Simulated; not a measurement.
# SeTm, PBE: a self-consistent calculation at fixed positions

Program: an electronic-structure code (development build), plane waves with its own PAW datasets. The cell is a known structure type with other elements put in, then strained and with its atoms displaced. It was generated, and needn't be a real material.

## Input

Lengths are in Å, energies in eV and positions fractional. Keys for the starting density, mixing and convergence are left out.

```yaml
crystal:
  lattice:
    - [0.017979, 2.940185, 2.859226]
    - [2.929197, -0.017394, 2.8946]
    - [2.865628, 2.91199, 0.046175]
  atoms:
    - { symbol: Se, position: [0.504851, 0.509163, 0.489866], spin: 0.0 }
    - { symbol: Tm, position: [0.984674, 0.009911, 0.000773], spin: 2.0 }
kpoints:
  mp_grid: { grid: [5, 5, 6], shift: [0.5, 0.0, 0.0] }
magnetization:
  spin_polarized: true
scf:
  occupations: { method: cold, width: 0.0209 }
hamiltonian:
  pseudopotentials: { kind: paw }
  xc: pbe
basis:
  ecutwfc: 420
```

## Result

- Free energy: -18384.4874 eV per cell, -9192.2437 eV per atom (its zero depends on the PAW datasets)
- Energy extrapolated to zero smearing: -18384.4875 eV per cell
- Valence electrons: 39
- k-points at the start of the run: 76
- Spin: collinear
- Total spin moment of the cell: about 1.1 μB

Electrons near each atom are the smooth valence density's integral over a sphere (radii in Å: Se 1.40, Tm 1.40). The spheres may overlap, only waves up to 11 Å⁻¹ are summed, and the values aren't ionic charges. The spin moments are the program's own, from other spheres that don't overlap.

| Atom | Electrons | Spin moment, μB |
|---|---|---|
| Se 1 | 15.16 | 0.00 |
| Tm 2 | 20.86 | 1.19 |

Long-wave Fourier components of the smooth valence density, as the integral over the cell of the density times exp(-iG·r), in electrons:

| h k l | d, Å | Re | Im |
|---|---|---|---|
| 0 1 0 | 3.384 | 5.04 | -0.37 |
| 1 1 1 | 3.358 | 5.04 | 0.78 |
| 1 0 0 | 3.328 | 4.96 | 1.97 |
| 0 0 1 | 3.286 | 5.05 | -0.82 |
| 1 0 1 | 2.934 | 26.3 | 1.78 |
| 0 1 1 | 2.887 | 26.1 | -0.97 |
| 1 1 0 | 2.853 | 25.8 | -0.41 |
| 1 -1 0 | 2.075 | 20.0 | 2.12 |
| 1 2 1 | 2.059 | 19.9 | -1.05 |
| 2 1 1 | 2.050 | 19.8 | 1.06 |
| 1 1 2 | 2.042 | 19.8 | 0.60 |
| 0 1 -1 | 2.041 | 19.7 | -1.64 |
| 1 0 -1 | 2.001 | 19.3 | 0.45 |
| 1 -1 1 | 1.773 | 3.39 | 0.95 |

This state isn't known to be the ground state. An open f shell has many self-consistent states, and a run often ends in a higher one.
